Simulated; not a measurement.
# I4PdK2, PBE: a self-consistent calculation at fixed positions

Program: an electronic-structure code (development build), plane waves with its own PAW datasets. The cell is a known structure type with other elements put in, then strained and with its atoms displaced. It was generated, and needn't be a real material.

## Input

Lengths are in Å, energies in eV and positions fractional. Keys for the starting density, mixing and convergence are left out.

```yaml
crystal:
  lattice:
    - [7.851609, 0.131179, 0.097883]
    - [0.131179, 7.936466, 0.035792]
    - [0.056928, 0.020816, 4.52118]
  atoms:
    - { symbol: I, position: [0.25051, 0.217976, 0.97925] }
    - { symbol: I, position: [0.78317, 0.232578, 0.024382] }
    - { symbol: I, position: [0.792753, 0.762456, 0.002442] }
    - { symbol: I, position: [0.242651, 0.758188, 0.019819] }
    - { symbol: Pd, position: [0.003768, 0.017619, 0.016767] }
    - { symbol: K, position: [0.472831, 0.970368, 0.519492] }
    - { symbol: K, position: [0.019934, 0.498275, 0.497705] }
kpoints:
  mp_grid: { grid: [3, 3, 4], shift: [0.5, 0.0, 0.0] }
magnetization:
  spin_polarized: false
scf:
  occupations: { method: fermi_dirac }
  lower_state_search: "off"
hamiltonian:
  pseudopotentials: { kind: paw }
  xc: pbe
basis:
  ecutwfc: 420
```

## Result

- Free energy: -40106.1222 eV per cell, -5729.4460 eV per atom (its zero depends on the PAW datasets)
- Energy extrapolated to zero smearing: -40106.1205 eV per cell
- Valence electrons: 104
- k-points at the start of the run: 19
- Spin: not polarised

Electrons near each atom are the smooth valence density's integral over a sphere (radii in Å: I 1.40, Pd 1.40, K 1.40). The spheres may overlap, only waves up to 11 Å⁻¹ are summed, and the values aren't ionic charges.

| Atom | Electrons |
|---|---|
| I 1 | 15.16 |
| I 2 | 15.22 |
| I 3 | 15.13 |
| I 4 | 15.14 |
| Pd 5 | 17.43 |
| K 6 | 7.83 |
| K 7 | 7.82 |

Long-wave Fourier components of the smooth valence density, as its integral over the cell times exp(-iG·r), in electrons:

| h k l | d, Å | Re | Im |
|---|---|---|---|
| 0 1 0 | 7.933 | 23.4 | -0.10 |
| 1 0 0 | 7.846 | 24.9 | -3.61 |
| 1 1 0 | 5.673 | 2.57 | -3.27 |
| 1 -1 0 | 5.489 | 1.37 | -0.07 |
| 0 0 1 | 4.520 | 53.9 | -2.97 |
| 0 2 0 | 3.966 | -22.7 | -5.01 |
| 1 0 1 | 3.959 | 22.1 | -1.97 |
| 0 1 1 | 3.942 | 20.2 | -2.71 |
| 2 0 0 | 3.923 | -20.9 | 10.2 |
| 0 1 -1 | 3.913 | 17.9 | -1.55 |
| 1 0 -1 | 3.875 | 17.6 | 3.56 |
| 1 2 0 | 3.588 | 5.02 | -6.73 |
| 1 1 1 | 3.577 | 24.9 | -6.37 |
| 2 1 0 | 3.564 | 7.35 | 3.62 |

This state isn't known to be the ground state.
